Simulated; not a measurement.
# YNaS2, PBE: a self-consistent calculation at fixed positions

Program: an electronic-structure code (development build), plane waves with its own PAW datasets. The cell is strained, with displaced atoms. It was generated, and needn't be a real material.

## Input

Lengths are in Å, energies in eV and positions fractional. Keys for the starting density, mixing and convergence are left out.

```yaml
crystal:
  lattice:
    - [4.046762, -0.03351, -0.010813]
    - [-2.052401, 3.519635, -0.027312]
    - [-2.051135, 1.121208, 6.747467]
  atoms:
    - { symbol: "Y", position: [0.516635, 0.522363, 0.494525] }
    - { symbol: Na, position: [0.017588, 0.009935, 0.999633] }
    - { symbol: S, position: [0.265563, 0.774225, 0.735249] }
    - { symbol: S, position: [0.761745, 0.280856, 0.268202] }
kpoints:
  mp_grid: { grid: [5, 5, 3], shift: [0.0, 0.0, 0.5] }
magnetization:
  spin_polarized: false
scf:
  occupations: { method: fermi_dirac }
  lower_state_search: "off"
hamiltonian:
  pseudopotentials: { kind: paw }
  xc: pbe
basis:
  ecutwfc: 420
```

## Result

- Free energy: -7146.6094 eV per cell, -1786.6523 eV per atom (its zero depends on the PAW datasets)
- Energy extrapolated to zero smearing: -7146.6094 eV per cell
- Valence electrons: 32
- k-points at the start of the run: 38
- Spin: not polarised

Electrons near each atom are the smooth valence density's integral over a sphere (radii in Å: Y 1.40, Na 1.40, S 1.32). The spheres may overlap, only waves up to 11 Å⁻¹ are summed, and the values aren't ionic charges.

| Atom | Electrons |
|---|---|
| Y 1 | 8.75 |
| Na 2 | 8.24 |
| S 3 | 5.34 |
| S 4 | 5.37 |

Long-wave Fourier components of the smooth valence density, as its integral over the cell times exp(-iG·r), in electrons:

| h k l | d, Å | Re | Im |
|---|---|---|---|
| 0 0 1 | 6.752 | -1.91 | -0.26 |
| 1 -1 -1 | 3.474 | 1.92 | -0.28 |
| 0 1 0 | 3.462 | 0.91 | 0.42 |
| 1 0 0 | 3.420 | 0.97 | -0.14 |
| 0 0 2 | 3.376 | 6.53 | 0.58 |
| 1 -1 0 | 3.337 | 6.37 | -0.69 |
| 1 0 -1 | 3.304 | 6.34 | -1.11 |
| 0 1 1 | 3.291 | 6.50 | 0.12 |
| 0 1 -1 | 2.906 | 16.5 | -2.12 |
| 1 -1 -2 | 2.889 | 16.3 | 0.03 |
| 1 0 1 | 2.849 | 16.2 | -1.51 |
| 1 -1 1 | 2.667 | 2.15 | -0.57 |
| 1 0 -2 | 2.658 | 2.79 | -0.01 |
| 0 1 2 | 2.625 | 2.80 | -0.23 |

This state isn't known to be the ground state.
